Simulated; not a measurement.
# LuSiRh3, a composed functional: a self-consistent calculation at fixed positions

Program: an electronic-structure code (development build), plane waves with its own PAW datasets. The cell is a crystal's, with a point defect. It was generated, and needn't be a real material.

## Input

Lengths are in Å, energies in eV and positions fractional. Keys for the starting density, mixing and convergence are left out.

```yaml
crystal:
  lattice:
    - [5.493565, 0.09464, 0.026611]
    - [-2.664822, 4.744248, 0.032952]
    - [0.016286, 0.03269, 3.323737]
  atoms:
    - { symbol: Lu, position: [0.97429, 0.999839, 0.036286] }
    - { symbol: Si, position: [0.285375, 0.644804, 0.996332] }
    - { symbol: Rh, position: [0.543808, 0.020501, 0.488656] }
    - { symbol: Rh, position: [0.514372, 0.527939, 0.505466] }
    - { symbol: Rh, position: [0.95725, 0.440587, 0.492185] }
kpoints:
  mp_grid: { grid: [4, 4, 5], shift: [0.5, 0.0, 0.0] }
magnetization:
  spin_polarized: false
scf:
  occupations: { method: cold, width: 0.039 }
  lower_state_search: "off"
hamiltonian:
  pseudopotentials: { kind: paw }
  xc: { exchange: r2scan, correlation: pbesol }
basis:
  ecutwfc: 500
```

## Result

- Free energy: -34668.9937 eV per cell, -6933.7987 eV per atom (its zero depends on the PAW datasets)
- Energy extrapolated to zero smearing: -34668.9938 eV per cell
- Valence electrons: 80
- k-points at the start of the run: 40
- Spin: not polarised

Electrons near each atom are the smooth valence density's integral over a sphere (radii in Å: Lu 1.40, Si 1.40, Rh 1.40). The spheres may overlap, only waves up to 11 Å⁻¹ are summed, and the values aren't ionic charges.

| Atom | Electrons |
|---|---|
| Lu 1 | 22.81 |
| Si 2 | 4.16 |
| Rh 3 | 16.48 |
| Rh 4 | 16.45 |
| Rh 5 | 16.62 |

Long-wave Fourier components of the smooth valence density, as its integral over the cell times exp(-iG·r), in electrons:

| h k l | d, Å | Re | Im |
|---|---|---|---|
| 1 0 0 | 4.835 | 6.15 | 9.86 |
| 0 1 0 | 4.789 | 6.46 | -2.52 |
| 1 -1 0 | 4.695 | 5.28 | 9.94 |
| 0 0 1 | 3.323 | -15.7 | -5.10 |
| 1 1 0 | 2.802 | 9.26 | -1.65 |
| 1 0 1 | 2.762 | 26.3 | -8.21 |
| 0 1 1 | 2.755 | 24.2 | -0.55 |
| 2 -1 0 | 2.745 | 5.37 | -0.08 |
| 1 -2 0 | 2.720 | 6.02 | -4.31 |
| 1 0 -1 | 2.716 | 24.1 | -0.54 |
| 1 -1 -1 | 2.714 | 23.9 | 1.82 |
| 1 -1 1 | 2.711 | 25.3 | -2.39 |
| 0 1 -1 | 2.706 | 24.5 | 7.86 |
| 2 0 0 | 2.418 | 37.1 | 3.25 |

This state isn't known to be the ground state.
